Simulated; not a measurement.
# Yb2Cu2Pt2, PBE: a self-consistent calculation at fixed positions

Program: an electronic-structure code (development build), plane waves with its own PAW datasets. The cell is a known structure type with other elements put in, at an estimated volume. It was generated, and needn't be a real material.

## Input

Lengths are in Å, energies in eV and positions fractional. Keys for the starting density, mixing and convergence are left out.

```yaml
crystal:
  lattice:
    - [2.044904, 3.541873, 0.0]
    - [-2.044904, 3.541873, 0.0]
    - [0.0, 0.0, 7.080419]
  atoms:
    - { symbol: Yb, position: [0.0, 0.0, 0.0] }
    - { symbol: Yb, position: [0.0, 0.0, 0.5] }
    - { symbol: Cu, position: [0.3333, 0.3334, 0.25] }
    - { symbol: Cu, position: [0.6666, 0.6667, 0.75] }
    - { symbol: Pt, position: [0.3333, 0.3334, 0.75] }
    - { symbol: Pt, position: [0.6666, 0.6667, 0.25] }
kpoints:
  mp_grid: { grid: [5, 5, 3], shift: [0.0, 0.0, 0.0] }
magnetization:
  spin_polarized: false
scf:
  occupations: { method: gaussian, width: 0.0119 }
  lower_state_search: "off"
hamiltonian:
  pseudopotentials: { kind: paw }
  xc: pbe
basis:
  ecutwfc: 420
```

## Result

- Free energy: -65889.3656 eV per cell, -10981.5609 eV per atom (its zero depends on the PAW datasets)
- Energy extrapolated to zero smearing: -65889.3652 eV per cell
- Valence electrons: 122
- k-points at the start of the run: 18
- Spin: not polarised

Electrons near each atom are the smooth valence density's integral over a sphere (radii in Å: Yb 1.40, Cu 1.40, Pt 1.40). The spheres may overlap, only waves up to 11 Å⁻¹ are summed, and the values aren't ionic charges.

| Atom | Electrons |
|---|---|
| Yb 1 | 22.17 |
| Yb 2 | 22.17 |
| Cu 3 | 19.11 |
| Cu 4 | 19.11 |
| Pt 5 | 17.26 |
| Pt 6 | 17.26 |

Long-wave Fourier components of the smooth valence density, as its integral over the cell times exp(-iG·r), in electrons:

| h k l | d, Å | Re | Im |
|---|---|---|---|
| 0 1 0 | 3.542 | 7.90 | 0.01 |
| 1 0 0 | 3.542 | 7.90 | -0.01 |
| 1 1 0 | 3.542 | 7.92 | 0.00 |
| 0 0 2 | 3.540 | -20.1 | 0.00 |
| 0 1 1 | 3.168 | -6.04 | 0.00 |
| 0 1 -1 | 3.168 | 6.04 | 0.00 |
| 1 0 1 | 3.168 | -6.04 | 0.00 |
| 1 0 -1 | 3.168 | 6.04 | 0.00 |
| 1 1 1 | 3.168 | 6.04 | 0.00 |
| 1 1 -1 | 3.168 | -6.04 | 0.00 |
| 0 1 2 | 2.504 | 51.2 | -0.01 |
| 0 1 -2 | 2.504 | 51.2 | -0.01 |
| 1 0 2 | 2.504 | 51.2 | 0.01 |
| 1 0 -2 | 2.504 | 51.2 | 0.01 |

This state isn't known to be the ground state.
